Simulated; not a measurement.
# B2Pr2Pd6, PBE +U: a self-consistent calculation at fixed positions

Program: an electronic-structure code (development build), plane waves with its own PAW datasets. The cell matches entry 1511296 of the Crystallography Open Database, at 0.977 times its volume per atom.

## Input

Lengths are in Å, energies in eV and positions fractional. Keys for the starting density, mixing and convergence are left out.

```yaml
crystal:
  lattice:
    - [4.16162644, 4.16162644, 0.0]
    - [0.0, 4.16162644, 4.16162644]
    - [4.16162644, 0.0, 4.16162644]
  atoms:
    - { symbol: B, position: [0.25, 0.25, 0.25], spin: 0.0 }
    - { symbol: B, position: [0.75, 0.75, 0.75], spin: 0.0 }
    - { symbol: Pr, position: [0.0, 0.0, 0.0], spin: 2.0 }
    - { symbol: Pr, position: [0.5, 0.5, 0.5], spin: 2.0 }
    - { symbol: Pd, position: [0.0, 0.5, 0.0], spin: 1.0 }
    - { symbol: Pd, position: [0.5, 0.0, 0.5], spin: 1.0 }
    - { symbol: Pd, position: [0.0, 0.0, 0.5], spin: 1.0 }
    - { symbol: Pd, position: [0.5, 0.5, 0.0], spin: 1.0 }
    - { symbol: Pd, position: [0.0, 0.5, 0.5], spin: 1.0 }
    - { symbol: Pd, position: [0.5, 0.0, 0.0], spin: 1.0 }
kpoints:
  mp_grid: { grid: [4, 4, 4], shift: [0.0, 0.0, 0.0] }
magnetization:
  spin_polarized: true
scf:
  occupations: { method: cold, width: 0.0294 }
hamiltonian:
  pseudopotentials: { kind: paw }
  xc: pbe
  hubbard:
    projectors: all-electron-ortho-atomic
    sites: [{ species: Pr, l: f, u_eff: 5.58 }]
basis:
  ecutwfc: 420
```

## Result

- Free energy: -56020.0100 eV per cell, -5602.0010 eV per atom (its zero depends on the PAW datasets)
- Energy extrapolated to zero smearing: -56020.0095 eV per cell
- Valence electrons: 140
- k-points at the start of the run: 36 (the crystal's symmetry wasn't imposed)
- Spin: collinear
- Total spin moment of the cell: about 4.5 μB

Electrons near each atom are the smooth valence density's integral over a sphere (radii in Å: B 1.15, Pr 1.40, Pd 1.40). The spheres may overlap, only waves up to 11 Å⁻¹ are summed, and the values aren't ionic charges. The spin moments are the program's own, from other spheres that don't overlap.

| Atom | Electrons | Spin moment, μB |
|---|---|---|
| B 1 | 3.43 | 0.02 |
| B 2 | 3.43 | 0.02 |
| Pr 3 | 10.56 | 1.99 |
| Pr 4 | 10.56 | 1.99 |
| Pd 5 | 17.71 | 0.03 |
| Pd 6 | 17.71 | 0.03 |
| Pd 7 | 17.71 | 0.03 |
| Pd 8 | 17.71 | 0.03 |
| Pd 9 | 17.71 | 0.03 |
| Pd 10 | 17.71 | 0.03 |

Long-wave Fourier components of the smooth valence density, as its integral over the cell times exp(-iG·r), in electrons:

| h k l | d, Å | Re | Im |
|---|---|---|---|
| 0 1 1 | 4.162 | -16.3 | 0.00 |
| 1 0 1 | 4.162 | -16.3 | 0.00 |
| 1 1 0 | 4.162 | -16.3 | 0.00 |
| 0 1 -1 | 2.943 | -9.51 | 0.00 |
| 1 0 -1 | 2.943 | -9.49 | 0.00 |
| 1 1 2 | 2.943 | -9.49 | 0.00 |
| 1 -1 0 | 2.943 | -9.49 | 0.00 |
| 1 2 1 | 2.943 | -9.49 | 0.00 |
| 2 1 1 | 2.943 | -9.51 | 0.00 |
| 0 0 2 | 2.403 | 62.2 | 0.00 |
| 0 2 0 | 2.403 | 62.2 | 0.00 |
| 2 0 0 | 2.403 | 62.2 | 0.00 |
| 2 2 2 | 2.403 | 62.2 | 0.00 |
| 0 2 2 | 2.081 | 53.4 | 0.00 |

This state isn't known to be the ground state. An open f shell has many self-consistent states, and a run often ends in a higher one.
